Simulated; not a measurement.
# SnTbAu, a composed functional: a self-consistent calculation at fixed positions

Program: an electronic-structure code (development build), plane waves with its own PAW datasets. The cell is a known structure type with other elements put in, at an estimated volume. It was generated, and needn't be a real material.

## Input

Lengths are in Å, energies in eV and positions fractional. Keys for the starting density, mixing and convergence are left out.

```yaml
crystal:
  lattice:
    - [0.0, 3.314918, 3.314918]
    - [3.314918, 0.0, 3.314918]
    - [3.314918, 3.314918, 0.0]
  atoms:
    - { symbol: Sn, position: [0.0, 0.0, 0.0] }
    - { symbol: Tb, position: [0.5, 0.5, 0.5] }
    - { symbol: Au, position: [0.25, 0.25, 0.25] }
kpoints:
  mp_grid: { grid: [3, 3, 3], shift: [0, 0, 0] }
magnetization:
  spin_polarized: false
scf:
  occupations: { method: fermi_dirac }
hamiltonian:
  pseudopotentials: { kind: paw }
  xc:
    exchange: pbe
    correlation: pbe
    exx: { coeff: 0.359, omega: 0.188 }
basis:
  ecutwfc: 420
```

## Result

The hybrid ran on the mesh above. Its free energy and density were then corrected to a 5×5×5 mesh, by adding the change that a PBE run showed between the two meshes.

- Free energy: -29125.5733 eV per cell, -9708.5244 eV per atom (its zero depends on the PAW datasets)
- Valence electrons: 52
- Spin: not polarised

Electrons near each atom are the smooth valence density's integral over a sphere (radii in Å: Sn 1.40, Tb 1.40, Au 1.40). The spheres may overlap, only waves up to 11 Å⁻¹ are summed, and the values aren't ionic charges.

| Atom | Electrons |
|---|---|
| Sn 1 | 12.32 |
| Tb 2 | 16.71 |
| Au 3 | 18.12 |

Long-wave Fourier components of the smooth valence density, as the integral over the cell of the density times exp(-iG·r), in electrons:

| h k l | d, Å | Re | Im |
|---|---|---|---|
| 0 0 1 | 3.828 | -3.67 | -14.0 |
| 0 1 0 | 3.828 | -3.67 | -14.0 |
| 1 0 0 | 3.828 | -3.67 | -14.0 |
| 1 1 1 | 3.828 | -3.67 | 14.0 |
| 0 1 1 | 3.315 | 8.43 | 0.00 |
| 1 0 1 | 3.315 | 8.43 | 0.00 |
| 1 1 0 | 3.315 | 8.43 | 0.00 |
| 0 1 -1 | 2.344 | 24.4 | 0.00 |
| 1 0 -1 | 2.344 | 24.4 | 0.00 |
| 1 1 2 | 2.344 | 24.4 | 0.00 |
| 1 2 1 | 2.344 | 24.4 | 0.00 |
| 1 -1 0 | 2.344 | 24.4 | 0.00 |
| 2 1 1 | 2.344 | 24.4 | 0.00 |
| 0 1 2 | 1.999 | -2.40 | 6.90 |

A later search on this cell and these settings reached a lower state, so the state above isn't the ground state. Spin polarisation was switched off, and a magnetic state may lie much lower.
